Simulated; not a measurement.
# PSnCH5, r2SCAN: a self-consistent calculation at fixed positions

Program: an electronic-structure code (development build), plane waves with its own PAW datasets. The system is an isolated atom, molecule or cluster in a periodic box.

## Input

Lengths are in Å, energies in eV and positions fractional. Keys for the starting density, mixing and convergence are left out.

```yaml
crystal:
  lattice:
    - [9.258803, 0.0, 0.0]
    - [0.0, 12.756401, 0.0]
    - [0.0, 0.0, 10.429465]
  atoms:
    - { symbol: P, position: [0.54198022, 0.457792808, 0.425067038] }
    - { symbol: Sn, position: [0.572824357, 0.624672865, 0.483668701] }
    - { symbol: C, position: [0.492697024, 0.364580696, 0.562032182] }
    - { symbol: H, position: [0.594688567, 0.705818377, 0.359817017] }
    - { symbol: H, position: [0.554278904, 0.662454531, 0.628699388] }
    - { symbol: H, position: [0.498007625, 0.392915844, 0.640182983] }
    - { symbol: H, position: [0.405311433, 0.316251661, 0.537734938] }
    - { symbol: H, position: [0.590464006, 0.294181623, 0.561296826] }
kpoints:
  mp_grid: { grid: [1, 1, 1], shift: [0.0, 0.0, 0.0] }
magnetization:
  spin_polarized: false
scf:
  occupations: { method: methfessel_paxton, width: 0.0301 }
  lower_state_search: "off"
hamiltonian:
  pseudopotentials: { kind: paw }
  xc: r2scan
basis:
  ecutwfc: 500
```

## Result

- Free energy: -7125.3939 eV per cell, -890.6742 eV per atom (its zero depends on the PAW datasets)
- Energy extrapolated to zero smearing: -7125.3939 eV per cell
- Valence electrons: 28
- k-points at the start of the run: 1
- Spin: not polarised

Electrons near each atom are the smooth valence density's integral over a sphere (radii in Å: P 1.39, Sn 1.40, C 1.06, H 0.66). The spheres may overlap, only waves up to 11 Å⁻¹ are summed, and the values aren't ionic charges.

| Atom | Electrons |
|---|---|
| P 1 | 4.68 |
| Sn 2 | 12.67 |
| C 3 | 4.55 |
| H 4 | 0.66 |
| H 5 | 0.71 |
| H 6 | 1.17 |
| H 7 | 0.92 |
| H 8 | 0.69 |

Long-wave Fourier components of the smooth valence density, as its integral over the cell times exp(-iG·r), in electrons:

| h k l | d, Å | Re | Im |
|---|---|---|---|
| 0 1 0 | 12.756 | -19.0 | 4.60 |
| 0 0 1 | 10.430 | -24.4 | -0.85 |
| 1 0 0 | 9.259 | -24.0 | 7.58 |
| 0 1 1 | 8.074 | 19.1 | -3.27 |
| 0 1 -1 | 8.074 | 14.1 | -5.51 |
| 1 1 0 | 7.493 | 11.9 | -8.67 |
| 1 -1 0 | 7.493 | 20.8 | -1.58 |
| 1 0 1 | 6.924 | 22.3 | -6.29 |
| 1 0 -1 | 6.924 | 19.8 | -7.17 |
| 0 2 0 | 6.378 | 0.89 | -5.70 |
| 1 1 1 | 6.085 | -13.3 | 7.72 |
| 1 1 -1 | 6.085 | -7.23 | 8.42 |
| 1 -1 1 | 6.085 | -17.1 | -0.06 |
| 1 -1 -1 | 6.085 | -19.6 | 2.38 |

This state isn't known to be the ground state.
